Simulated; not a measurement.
# Lu7Te2Si2, a composed functional: a self-consistent calculation at fixed positions

Program: an electronic-structure code (development build), plane waves with its own PAW datasets. The cell is a known structure type with other elements put in, at an estimated volume. It was generated, and needn't be a real material.

## Input

Lengths are in Å, energies in eV and positions fractional. Keys for the starting density, mixing and convergence are left out.

```yaml
crystal:
  lattice:
    - [-1.944389, 7.604149, 4.729841]
    - [3.888779, 0.0, 0.0]
    - [1.944389, 7.604149, -4.729841]
  atoms:
    - { symbol: Lu, position: [0.0008, 0.0008, 0.9992] }
    - { symbol: Te, position: [0.2673, 0.7673, 0.7327] }
    - { symbol: Lu, position: [0.9094, 0.2657, 0.378] }
    - { symbol: Lu, position: [0.622, 0.2657, 0.0906] }
    - { symbol: Si, position: [0.696, 0.9325, 0.831] }
    - { symbol: Si, position: [0.169, 0.9325, 0.304] }
    - { symbol: Lu, position: [0.3102, 0.6267, 0.0568] }
    - { symbol: Lu, position: [0.9432, 0.6267, 0.6898] }
    - { symbol: Lu, position: [0.2868, 0.4172, 0.4524] }
    - { symbol: Lu, position: [0.5476, 0.4172, 0.7132] }
    - { symbol: Te, position: [0.6611, 0.6611, 0.3389] }
kpoints:
  mp_grid: { grid: [3, 5, 3], shift: [0.5, 0.5, 0.5] }
magnetization:
  spin_polarized: false
scf:
  occupations: { method: fermi_dirac }
  lower_state_search: "off"
hamiltonian:
  pseudopotentials: { kind: paw }
  xc: { exchange: r2scan, correlation: pbesol }
basis:
  ecutwfc: 500
```

## Result

- Free energy: -118588.4788 eV per cell, -10780.7708 eV per atom (its zero depends on the PAW datasets)
- Energy extrapolated to zero smearing: -118588.3527 eV per cell
- Valence electrons: 215
- k-points at the start of the run: 16
- Spin: not polarised

Electrons near each atom are the smooth valence density's integral over a sphere (radii in Å: Lu 1.40, Te 1.40, Si 1.40). The spheres may overlap, only waves up to 11 Å⁻¹ are summed, and the values aren't ionic charges.

| Atom | Electrons |
|---|---|
| Lu 1 | 22.73 |
| Te 2 | 14.33 |
| Lu 3 | 22.81 |
| Lu 4 | 22.81 |
| Si 5 | 3.47 |
| Si 6 | 3.47 |
| Lu 7 | 22.87 |
| Lu 8 | 22.87 |
| Lu 9 | 22.88 |
| Lu 10 | 22.88 |
| Te 11 | 14.33 |

Long-wave Fourier components of the smooth valence density, as its integral over the cell times exp(-iG·r), in electrons:

| h k l | d, Å | Re | Im |
|---|---|---|---|
| 0 0 1 | 8.033 | 3.05 | 2.65 |
| 1 0 0 | 8.033 | 3.05 | -2.65 |
| 1 0 1 | 7.604 | 0.32 | 0.00 |
| 1 0 -1 | 4.730 | -14.3 | -2.49 |
| 1 0 2 | 4.468 | 8.24 | -4.40 |
| 2 0 1 | 4.468 | 8.24 | 4.40 |
| 0 0 2 | 4.016 | 8.87 | -11.2 |
| 2 0 0 | 4.016 | 8.87 | 11.2 |
| 2 0 2 | 3.802 | -31.1 | 0.00 |
| 0 1 1 | 3.768 | 6.33 | 0.00 |
| 1 -1 0 | 3.768 | 6.33 | 0.00 |
| 0 1 0 | 3.597 | -45.7 | -8.14 |
| 1 -1 -1 | 3.597 | -45.7 | -8.14 |
| 0 1 2 | 3.251 | 30.9 | -9.63 |

This state isn't known to be the ground state.
